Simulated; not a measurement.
# Sb2Zr6Fe, a composed functional: a self-consistent calculation at fixed positions

Program: an electronic-structure code (development build), plane waves with its own PAW datasets. The cell is a known structure type with other elements put in, then strained and with its atoms displaced. It was generated, and needn't be a real material.

## Input

Lengths are in Å, energies in eV and positions fractional. Keys for the starting density, mixing and convergence are left out.

```yaml
crystal:
  lattice:
    - [7.472083, -0.077428, -0.042512]
    - [-3.803096, 6.614444, 0.161413]
    - [-0.019887, 0.075709, 3.539628]
  atoms:
    - { symbol: Sb, position: [0.335542, 0.665539, 0.519361] }
    - { symbol: Sb, position: [0.667844, 0.329098, 0.507964] }
    - { symbol: Zr, position: [0.596125, 0.999893, 0.976569] }
    - { symbol: Zr, position: [0.400385, 0.403351, 0.018228] }
    - { symbol: Zr, position: [0.005608, 0.599089, 0.001593] }
    - { symbol: Zr, position: [0.236874, 0.996616, 0.483151] }
    - { symbol: Zr, position: [0.754921, 0.745635, 0.525185] }
    - { symbol: Zr, position: [0.999226, 0.247989, 0.505265] }
    - { symbol: Fe, position: [0.997749, 0.995782, 0.997848] }
kpoints:
  mp_grid: { grid: [3, 3, 5], shift: [0.5, 0.5, 0.5] }
magnetization:
  spin_polarized: false
scf:
  occupations: { method: fermi_dirac }
  lower_state_search: "off"
hamiltonian:
  pseudopotentials: { kind: paw }
  xc: { exchange: { rpw86: 0.47, b88: 0.53 }, correlation: lyp }
basis:
  ecutwfc: 420
```

## Result

- Free energy: -42778.2510 eV per cell, -4753.1390 eV per atom (its zero depends on the PAW datasets)
- Energy extrapolated to zero smearing: -42778.1044 eV per cell
- Valence electrons: 118
- k-points at the start of the run: 23
- Spin: not polarised

Electrons near each atom are the smooth valence density's integral over a sphere (radii in Å: Sb 1.40, Zr 1.40, Fe 1.40). The spheres may overlap, only waves up to 11 Å⁻¹ are summed, and the values aren't ionic charges.

| Atom | Electrons |
|---|---|
| Sb 1 | 13.63 |
| Sb 2 | 13.61 |
| Zr 3 | 10.20 |
| Zr 4 | 10.21 |
| Zr 5 | 10.22 |
| Zr 6 | 10.32 |
| Zr 7 | 10.30 |
| Zr 8 | 10.28 |
| Fe 9 | 16.21 |

Long-wave Fourier components of the smooth valence density, as its integral over the cell times exp(-iG·r), in electrons:

| h k l | d, Å | Re | Im |
|---|---|---|---|
| 0 1 0 | 6.570 | 5.51 | 0.53 |
| 1 -1 0 | 6.551 | 5.76 | -0.06 |
| 1 0 0 | 6.439 | 6.52 | -0.11 |
| 1 -2 0 | 3.812 | 16.3 | -0.82 |
| 1 1 0 | 3.746 | 17.7 | 1.63 |
| 2 -1 0 | 3.735 | 17.4 | -2.32 |
| 0 0 1 | 3.537 | -7.52 | 2.69 |
| 0 2 0 | 3.285 | 6.52 | 0.00 |
| 2 -2 0 | 3.276 | 7.54 | -1.10 |
| 2 0 0 | 3.219 | 6.97 | -0.44 |
| 0 1 1 | 3.171 | 9.06 | 0.84 |
| 1 -1 -1 | 3.153 | 12.4 | 1.25 |
| 1 0 1 | 3.115 | 8.27 | -1.05 |
| 1 0 -1 | 3.085 | 12.2 | 0.36 |

This state isn't known to be the ground state.
